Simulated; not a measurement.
# Cr2V2O6, r2SCAN: a self-consistent calculation at fixed positions

Program: an electronic-structure code (development build), plane waves with its own PAW datasets. The cell is a known structure type with other elements put in, at an estimated volume. It was generated, and needn't be a real material.

## Input

Lengths are in Å, energies in eV and positions fractional. Keys for the starting density, mixing and convergence are left out.

```yaml
crystal:
  lattice:
    - [5.24218366, 0.0, 0.0]
    - [2.62109132, -4.96278504, 0.0]
    - [0.0, 0.0, -5.19066332]
  atoms:
    - { symbol: Cr, position: [0.3263, 0.3474, 0.0] }
    - { symbol: Cr, position: [0.6737, 0.6526, 0.0] }
    - { symbol: V, position: [0.1887, 0.6226, 0.5] }
    - { symbol: V, position: [0.8113, 0.3774, 0.5] }
    - { symbol: O, position: [0.5, 0.5, 0.752] }
    - { symbol: O, position: [0.0, 0.5, 0.248] }
    - { symbol: O, position: [0.5, 0.5, 0.248] }
    - { symbol: O, position: [0.0, 0.5, 0.752] }
    - { symbol: O, position: [0.0, 0.0, 0.5] }
    - { symbol: O, position: [0.5, 0.0, 0.0] }
kpoints:
  mp_grid: { grid: [4, 4, 4], shift: [0.0, 0.5, 0.0] }
magnetization:
  spin_polarized: false
scf:
  occupations: { method: fermi_dirac }
  lower_state_search: "off"
hamiltonian:
  pseudopotentials: { kind: paw }
  xc: r2scan
basis:
  ecutwfc: 500
```

## Result

- Free energy: -16013.3670 eV per cell, -1601.3367 eV per atom (its zero depends on the PAW datasets)
- Energy extrapolated to zero smearing: -16013.2051 eV per cell
- Valence electrons: 90
- k-points at the start of the run: 18
- Spin: not polarised

Electrons near each atom are the smooth valence density's integral over a sphere (radii in Å: Cr 1.40, V 1.40, O 0.95). The spheres may overlap, only waves up to 11 Å⁻¹ are summed, and the values aren't ionic charges.

| Atom | Electrons |
|---|---|
| Cr 1 | 14.43 |
| Cr 2 | 14.43 |
| V 3 | 13.09 |
| V 4 | 13.09 |
| O 5 | 5.83 |
| O 6 | 5.83 |
| O 7 | 5.83 |
| O 8 | 5.83 |
| O 9 | 5.66 |
| O 10 | 5.78 |

Long-wave Fourier components of the smooth valence density, as its integral over the cell times exp(-iG·r), in electrons:

| h k l | d, Å | Re | Im |
|---|---|---|---|
| 0 0 1 | 5.191 | 2.43 | 0.00 |
| 0 1 0 | 4.963 | -39.4 | 0.00 |
| 1 0 0 | 4.635 | -2.75 | 0.00 |
| 1 1 0 | 4.635 | -2.75 | 0.00 |
| 0 1 1 | 3.587 | 1.13 | 0.00 |
| 0 1 -1 | 3.587 | 1.13 | 0.00 |
| 1 0 1 | 3.457 | -25.8 | 0.00 |
| 1 0 -1 | 3.457 | -25.8 | 0.00 |
| 1 1 1 | 3.457 | -25.8 | 0.00 |
| 1 1 -1 | 3.457 | -25.8 | 0.00 |
| 1 2 0 | 2.798 | 3.35 | 0.00 |
| 1 -1 0 | 2.798 | 3.35 | 0.00 |
| 2 1 0 | 2.621 | 23.5 | 0.00 |
| 0 0 2 | 2.595 | 23.3 | 0.00 |

This state isn't known to be the ground state.
